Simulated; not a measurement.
# Zr2Zn4, r2SCAN: a self-consistent calculation at fixed positions

Program: an electronic-structure code (development build), plane waves with its own PAW datasets. The cell is strained, with displaced atoms. It was generated, and needn't be a real material.

## Input

Lengths are in Å, energies in eV and positions fractional. Keys for the starting density, mixing and convergence are left out.

```yaml
crystal:
  lattice:
    - [0.01252, 3.545577, 3.580297]
    - [3.595215, 0.012922, 3.579896]
    - [3.577324, 3.527285, 0.030813]
  atoms:
    - { symbol: Zr, position: [0.007274, 0.970696, 0.990431] }
    - { symbol: Zr, position: [0.333368, 0.232219, 0.182722] }
    - { symbol: Zn, position: [0.584715, 0.64759, 0.600288] }
    - { symbol: Zn, position: [0.118351, 0.629189, 0.582639] }
    - { symbol: Zn, position: [0.613861, 0.622622, 0.167159] }
    - { symbol: Zn, position: [0.624399, 0.181691, 0.539112] }
kpoints:
  mp_grid: { grid: [5, 5, 5], shift: [0.0, 0.5, 0.0] }
magnetization:
  spin_polarized: false
scf:
  occupations: { method: fermi_dirac }
  lower_state_search: "off"
hamiltonian:
  pseudopotentials: { kind: paw }
  xc: r2scan
basis:
  ecutwfc: 500
```

## Result

- Free energy: -21692.2098 eV per cell, -3615.3683 eV per atom (its zero depends on the PAW datasets)
- Energy extrapolated to zero smearing: -21692.1329 eV per cell
- Valence electrons: 72
- k-points at the start of the run: 63
- Spin: not polarised

Electrons near each atom are the smooth valence density's integral over a sphere (radii in Å: Zr 1.40, Zn 1.40). The spheres may overlap, only waves up to 11 Å⁻¹ are summed, and the values aren't ionic charges.

| Atom | Electrons |
|---|---|
| Zr 1 | 10.15 |
| Zr 2 | 10.27 |
| Zn 3 | 11.98 |
| Zn 4 | 11.77 |
| Zn 5 | 12.15 |
| Zn 6 | 12.01 |

Long-wave Fourier components of the smooth valence density, as the integral over the cell of the density times exp(-iG·r), in electrons:

| h k l | d, Å | Re | Im |
|---|---|---|---|
| 1 1 1 | 4.130 | -5.66 | -4.13 |
| 1 0 0 | 4.111 | -11.6 | 4.34 |
| 0 1 0 | 4.110 | -6.78 | 6.38 |
| 0 0 1 | 4.083 | -9.76 | -2.32 |
| 0 1 1 | 3.580 | 3.69 | -2.12 |
| 1 1 0 | 3.564 | 5.38 | 3.38 |
| 1 0 1 | 3.530 | 7.46 | 2.28 |
| 1 2 1 | 2.537 | 8.81 | 3.36 |
| 2 1 1 | 2.519 | 9.83 | -7.21 |
| 1 -1 0 | 2.515 | 8.14 | -3.69 |
| 1 0 -1 | 2.515 | 6.78 | -8.24 |
| 1 1 2 | 2.511 | 7.00 | 12.3 |
| 0 1 -1 | 2.497 | 11.4 | -1.37 |
| 1 2 2 | 2.161 | 13.1 | -12.1 |

This state isn't known to be the ground state.
